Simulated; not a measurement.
# RbFe2, r2SCANh: a self-consistent calculation at fixed positions

Program: an electronic-structure code (development build), plane waves with its own PAW datasets. The cell is a known structure type with other elements put in, at an estimated volume. It was generated, and needn't be a real material.

## Input

Lengths are in Å, energies in eV and positions fractional. Keys for the starting density, mixing and convergence are left out.

```yaml
crystal:
  lattice:
    - [0.0, 3.114327, 3.114327]
    - [3.114327, 0.0, 3.114327]
    - [3.114327, 3.114327, 0.0]
  atoms:
    - { symbol: Rb, position: [0.0, 0.0, 0.0] }
    - { symbol: Fe, position: [0.25, 0.25, 0.25] }
    - { symbol: Fe, position: [0.75, 0.75, 0.75] }
kpoints:
  mp_grid: { grid: [3, 3, 3], shift: [0, 0, 0] }
magnetization:
  spin_polarized: false
scf:
  occupations: { method: fermi_dirac, width: 0.0106 }
hamiltonian:
  pseudopotentials: { kind: paw }
  xc: r2scanh
basis:
  ecutwfc: 500
```

## Result

The hybrid ran on the mesh above. Its free energy and density were then corrected to a 5×5×5 mesh, by adding the change that an r2SCAN run showed between the two meshes.

- Free energy: -12234.9230 eV per cell, -4078.3077 eV per atom (its zero depends on the PAW datasets)
- Valence electrons: 41
- k-points at the start of the run: 4
- Spin: not polarised

Electrons near each atom are the smooth valence density's integral over a sphere (radii in Å: Rb 1.40, Fe 1.40). The spheres may overlap, only waves up to 11 Å⁻¹ are summed, and the values aren't ionic charges.

| Atom | Electrons |
|---|---|
| Rb 1 | 7.81 |
| Fe 2 | 15.32 |
| Fe 3 | 15.32 |

Long-wave Fourier components of the smooth valence density, as its integral over the cell times exp(-iG·r), in electrons:

| h k l | d, Å | Re | Im |
|---|---|---|---|
| 0 1 0 | 3.596 | 4.97 | 0.00 |
| 1 0 0 | 3.596 | 4.97 | 0.00 |
| 0 0 1 | 3.596 | 4.97 | 0.00 |
| 1 1 1 | 3.596 | 4.97 | 0.00 |
| 0 1 1 | 3.114 | -19.1 | 0.00 |
| 1 0 1 | 3.114 | -19.1 | 0.00 |
| 1 1 0 | 3.114 | -19.1 | 0.00 |
| 1 -1 0 | 2.202 | 20.9 | 0.00 |
| 0 1 -1 | 2.202 | 20.9 | 0.00 |
| 1 0 -1 | 2.202 | 20.9 | 0.00 |
| 1 2 1 | 2.202 | 20.9 | 0.00 |
| 2 1 1 | 2.202 | 20.9 | 0.00 |
| 1 1 2 | 2.202 | 20.9 | 0.00 |
| 0 2 1 | 1.878 | 1.45 | 0.00 |

This state isn't known to be the ground state.
